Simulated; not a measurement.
# PbTe4Ag2Rb2, a composed functional: a self-consistent calculation at fixed positions

Program: an electronic-structure code (development build), plane waves with its own PAW datasets. The cell is a known structure type with other elements put in, at an estimated volume, with no exact symmetry. It was generated, and needn't be a real material.

## Input

Lengths are in Å, energies in eV and positions fractional. Keys for the starting density, mixing and convergence are left out.

```yaml
crystal:
  lattice:
    - [6.16754277, 0.08873469, 0.01860683]
    - [2.98039322, -7.79475709, -0.00042002]
    - [-0.01863562, -0.00835962, -6.34993914]
  atoms:
    - { symbol: Pb, position: [0.995915, 0.996273, 0.991437] }
    - { symbol: Te, position: [0.14108, 0.215706, 0.242996] }
    - { symbol: Te, position: [0.861929, 0.77963, 0.242741] }
    - { symbol: Te, position: [0.34577, 0.782805, 0.756623] }
    - { symbol: Te, position: [0.649837, 0.220317, 0.758627] }
    - { symbol: Ag, position: [0.001417, 0.002744, 0.498826] }
    - { symbol: Ag, position: [0.48612, 0.006356, 0.007712] }
    - { symbol: Rb, position: [0.499419, 0.50262, 0.262344] }
    - { symbol: Rb, position: [0.98916, 0.499307, 0.754148] }
kpoints:
  mp_grid: { grid: [3, 3, 3], shift: [0.0, 0.0, 0.0] }
magnetization:
  spin_polarized: false
scf:
  occupations: { method: fermi_dirac }
  lower_state_search: "off"
hamiltonian:
  pseudopotentials: { kind: paw }
  xc:
    exchange: { pbe: { weight: 1.0, kappa: 1.19, mu: 0.2708 } }
    correlation: lyp
basis:
  ecutwfc: 420
```

## Result

- Free energy: -61982.0756 eV per cell, -6886.8973 eV per atom (its zero depends on the PAW datasets)
- Energy extrapolated to zero smearing: -61982.0300 eV per cell
- Valence electrons: 134
- k-points at the start of the run: 14
- Spin: not polarised

Electrons near each atom are the smooth valence density's integral over a sphere (radii in Å: Pb 1.40, Te 1.40, Ag 1.40, Rb 1.40). The spheres may overlap, only waves up to 11 Å⁻¹ are summed, and the values aren't ionic charges.

| Atom | Electrons |
|---|---|
| Pb 1 | 12.21 |
| Te 2 | 14.23 |
| Te 3 | 14.22 |
| Te 4 | 14.23 |
| Te 5 | 14.22 |
| Ag 6 | 18.12 |
| Ag 7 | 18.14 |
| Rb 8 | 7.45 |
| Rb 9 | 7.45 |

Long-wave Fourier components of the smooth valence density, as its integral over the cell times exp(-iG·r), in electrons:

| h k l | d, Å | Re | Im |
|---|---|---|---|
| 0 1 0 | 7.837 | 44.1 | -0.60 |
| 0 0 1 | 6.350 | 14.0 | -0.32 |
| 1 0 0 | 5.792 | 13.1 | -1.26 |
| 1 1 0 | 5.685 | 13.0 | -1.28 |
| 0 1 1 | 4.939 | 11.4 | -0.72 |
| 0 1 -1 | 4.928 | 11.0 | 0.20 |
| 1 0 -1 | 4.293 | -19.7 | 15.8 |
| 1 0 1 | 4.266 | -20.5 | -17.4 |
| 1 1 -1 | 4.245 | -21.4 | -20.9 |
| 1 1 1 | 4.226 | -21.0 | 21.4 |
| 1 -1 0 | 4.041 | 8.66 | -3.00 |
| 1 2 0 | 3.933 | 8.10 | -0.02 |
| 0 2 0 | 3.918 | 7.30 | -1.59 |
| 1 -1 -1 | 3.418 | -19.9 | 44.2 |

This state isn't known to be the ground state.
